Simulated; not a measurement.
# Cu2Ti4S8, PBE: a self-consistent calculation at fixed positions

Program: an electronic-structure code (development build), plane waves with its own PAW datasets. The cell is strained, with displaced atoms. It was generated, and needn't be a real material.

## Input

Lengths are in Å, energies in eV and positions fractional. Keys for the starting density, mixing and convergence are left out.

```yaml
crystal:
  lattice:
    - [0.01343, 4.833322, 4.866077]
    - [4.891175, -0.013776, 4.893284]
    - [4.877857, 4.847212, -0.000459]
  atoms:
    - { symbol: Cu, position: [0.106199, 0.142716, 0.135067] }
    - { symbol: Cu, position: [0.866451, 0.890446, 0.880875] }
    - { symbol: Ti, position: [0.505662, 0.494635, 0.510246] }
    - { symbol: Ti, position: [0.013773, 0.470706, 0.500387] }
    - { symbol: Ti, position: [0.493426, 0.508451, 0.992882] }
    - { symbol: Ti, position: [0.509985, 0.998824, 0.493662] }
    - { symbol: S, position: [0.255584, 0.243703, 0.280386] }
    - { symbol: S, position: [0.245749, 0.77733, 0.737167] }
    - { symbol: S, position: [0.297955, 0.226601, 0.724047] }
    - { symbol: S, position: [0.737911, 0.276444, 0.723667] }
    - { symbol: S, position: [0.722624, 0.280968, 0.264392] }
    - { symbol: S, position: [0.789724, 0.735007, 0.724364] }
    - { symbol: S, position: [0.268993, 0.747531, 0.24719] }
    - { symbol: S, position: [0.732587, 0.736764, 0.271511] }
kpoints:
  mp_grid: { grid: [3, 3, 3], shift: [0.0, 0.0, 0.0] }
magnetization:
  spin_polarized: true
scf:
  occupations: { method: tetrahedron }
hamiltonian:
  pseudopotentials: { kind: paw }
  xc: pbe
basis:
  ecutwfc: 420
```

## Result

- Free energy: -30479.6606 eV per cell, -2177.1186 eV per atom (its zero depends on the PAW datasets)
- Valence electrons: 134
- k-points at the start of the run: 14
- Spin: collinear, with every site's spin moment under 0.01 μB

Electrons near each atom are the smooth valence density's integral over a sphere (radii in Å: Cu 1.40, Ti 1.40, S 1.32). The spheres may overlap, only waves up to 11 Å⁻¹ are summed, and the values aren't ionic charges.

| Atom | Electrons |
|---|---|
| Cu 1 | 18.91 |
| Cu 2 | 19.12 |
| Ti 3 | 11.60 |
| Ti 4 | 11.31 |
| Ti 5 | 11.02 |
| Ti 6 | 11.40 |
| S 7 | 5.71 |
| S 8 | 5.60 |
| S 9 | 5.61 |
| S 10 | 5.75 |
| S 11 | 5.68 |
| S 12 | 5.50 |
| S 13 | 5.49 |
| S 14 | 5.62 |

Long-wave Fourier components of the smooth valence density, as its integral over the cell times exp(-iG·r), in electrons:

| h k l | d, Å | Re | Im |
|---|---|---|---|
| 0 1 0 | 5.642 | 3.36 | -3.94 |
| 0 0 1 | 5.622 | -0.55 | -0.56 |
| 1 1 1 | 5.621 | -4.43 | 3.33 |
| 1 0 0 | 5.600 | 2.57 | 1.87 |
| 1 1 0 | 4.880 | 1.02 | -1.68 |
| 0 1 1 | 4.878 | -0.65 | 3.67 |
| 1 0 1 | 4.847 | 0.90 | -0.27 |
| 1 2 1 | 3.459 | -29.7 | 3.02 |
| 0 1 -1 | 3.449 | 30.6 | 1.50 |
| 1 0 -1 | 3.440 | 30.6 | 2.76 |
| 1 1 2 | 3.438 | -30.7 | 1.95 |
| 1 -1 0 | 3.438 | 30.2 | 3.90 |
| 2 1 1 | 3.429 | -30.4 | -2.16 |
| 1 2 0 | 2.950 | -34.2 | 5.16 |

This state isn't known to be the ground state.
